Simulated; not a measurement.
# Rh3In3Tm3, PBE: a self-consistent calculation at fixed positions

Program: an electronic-structure code (development build), plane waves with its own PAW datasets. The cell is disordered. It was generated, and needn't be a real material.

## Input

Lengths are in Å, energies in eV and positions fractional. Keys for the starting density, mixing and convergence are left out.

```yaml
crystal:
  lattice:
    - [6.041606, -0.308018, 0.849916]
    - [-0.423569, 6.124445, -1.020159]
    - [0.310354, 0.046956, 5.647865]
  atoms:
    - { symbol: Rh, position: [0.509038, 0.602731, 0.211108] }
    - { symbol: In, position: [0.796749, 0.156666, 0.985445] }
    - { symbol: In, position: [0.928975, 0.580067, 0.978333] }
    - { symbol: In, position: [0.080199, 0.948281, 0.235408] }
    - { symbol: Tm, position: [0.602912, 0.254969, 0.500083] }
    - { symbol: Tm, position: [0.247474, 0.853753, 0.660857] }
    - { symbol: Tm, position: [0.742495, 0.768629, 0.624022] }
    - { symbol: Rh, position: [0.23395, 0.302184, 0.91695] }
    - { symbol: Rh, position: [0.091104, 0.382295, 0.393301] }
kpoints:
  mp_grid: { grid: [3, 3, 4], shift: [0.0, 0.0, 0.0] }
magnetization:
  spin_polarized: false
scf:
  occupations: { method: fermi_dirac }
  lower_state_search: "off"
hamiltonian:
  pseudopotentials: { kind: paw }
  xc: pbe
basis:
  ecutwfc: 420
```

## Result

- Free energy: -74735.3822 eV per cell, -8303.9314 eV per atom (its zero depends on the PAW datasets)
- Energy extrapolated to zero smearing: -74734.7878 eV per cell
- Valence electrons: 159
- k-points at the start of the run: 19
- Spin: not polarised

Electrons near each atom are the smooth valence density's integral over a sphere (radii in Å: Rh 1.40, In 1.40, Tm 1.40). The spheres may overlap, only waves up to 11 Å⁻¹ are summed, and the values aren't ionic charges.

| Atom | Electrons |
|---|---|
| Rh 1 | 16.05 |
| In 2 | 11.60 |
| In 3 | 11.75 |
| In 4 | 11.62 |
| Tm 5 | 20.91 |
| Tm 6 | 21.01 |
| Tm 7 | 21.03 |
| Rh 8 | 16.16 |
| Rh 9 | 16.06 |

Long-wave Fourier components of the smooth valence density, as its integral over the cell times exp(-iG·r), in electrons:

| h k l | d, Å | Re | Im |
|---|---|---|---|
| 0 1 0 | 6.105 | -6.96 | 0.44 |
| 1 0 0 | 5.956 | 5.13 | 0.05 |
| 0 0 1 | 5.499 | -17.8 | 6.67 |
| 1 -1 0 | 4.526 | 7.98 | -5.19 |
| 1 0 1 | 4.445 | 16.3 | -7.94 |
| 0 1 -1 | 4.394 | 5.98 | -23.5 |
| 1 1 0 | 4.042 | 1.02 | -1.47 |
| 1 -1 1 | 3.980 | 23.1 | 4.61 |
| 0 1 1 | 3.834 | -20.6 | 7.99 |
| 1 0 -1 | 3.729 | 15.8 | -6.65 |
| 1 1 1 | 3.301 | -8.15 | -19.7 |
| 1 1 -1 | 3.214 | -0.10 | 11.7 |
| 1 -1 -1 | 3.152 | -2.65 | 20.9 |
| 0 2 0 | 3.052 | -33.0 | 18.1 |

This state isn't known to be the ground state.
